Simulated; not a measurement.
# PrO3Co, PBE: a self-consistent calculation at fixed positions

Program: an electronic-structure code (development build), plane waves with its own PAW datasets. The cell is strained, with displaced atoms. It was generated, and needn't be a real material.

## Input

Lengths are in Å, energies in eV and positions fractional. Keys for the starting density, mixing and convergence are left out.

```yaml
crystal:
  lattice:
    - [3.677138, -0.038905, -0.005448]
    - [-0.038905, 3.867741, 0.008361]
    - [-0.005448, 0.008361, 3.779558]
  atoms:
    - { symbol: Pr, position: [0.99173, 0.055914, 0.022013] }
    - { symbol: O, position: [0.430331, 0.513379, 0.010117] }
    - { symbol: O, position: [0.002808, 0.55489, 0.508035] }
    - { symbol: O, position: [0.508947, 0.01552, 0.501955] }
    - { symbol: Co, position: [0.44483, 0.52121, 0.489438] }
kpoints:
  mp_grid: { grid: [5, 5, 5], shift: [0.0, 0.0, 0.0] }
magnetization:
  spin_polarized: false
scf:
  occupations: { method: fermi_dirac }
  lower_state_search: "off"
hamiltonian:
  pseudopotentials: { kind: paw }
  xc: pbe
basis:
  ecutwfc: 420
```

## Result

- Free energy: -13764.9756 eV per cell, -2752.9951 eV per atom (its zero depends on the PAW datasets)
- Energy extrapolated to zero smearing: -13764.7516 eV per cell
- Valence electrons: 48
- k-points at the start of the run: 63
- Spin: not polarised

Electrons near each atom are the smooth valence density's integral over a sphere (radii in Å: Pr 1.40, O 0.95, Co 1.39). The spheres may overlap, only waves up to 11 Å⁻¹ are summed, and the values aren't ionic charges.

| Atom | Electrons |
|---|---|
| Pr 1 | 10.35 |
| O 2 | 5.73 |
| O 3 | 5.82 |
| O 4 | 5.68 |
| Co 5 | 18.57 |

Long-wave Fourier components of the smooth valence density, as the integral over the cell of the density times exp(-iG·r), in electrons:

| h k l | d, Å | Re | Im |
|---|---|---|---|
| 0 1 0 | 3.867 | -11.5 | 0.89 |
| 0 0 1 | 3.780 | -11.5 | -1.94 |
| 1 0 0 | 3.676 | -10.2 | -6.19 |
| 0 1 1 | 2.709 | 11.6 | -3.59 |
| 0 1 -1 | 2.697 | 11.9 | -4.12 |
| 1 -1 0 | 2.692 | 10.3 | 7.87 |
| 1 0 -1 | 2.639 | 12.1 | 1.79 |
| 1 1 0 | 2.638 | 11.7 | 4.65 |
| 1 0 1 | 2.632 | 11.4 | 2.78 |
| 1 -1 -1 | 2.198 | 2.64 | 0.79 |
| 1 -1 1 | 2.188 | 3.90 | -2.04 |
| 1 1 1 | 2.164 | 2.49 | -5.07 |
| 1 1 -1 | 2.162 | 2.41 | -2.14 |
| 0 2 0 | 1.933 | 18.4 | -6.68 |

This state isn't known to be the ground state. Spin polarisation was switched off, and a magnetic state may lie much lower.
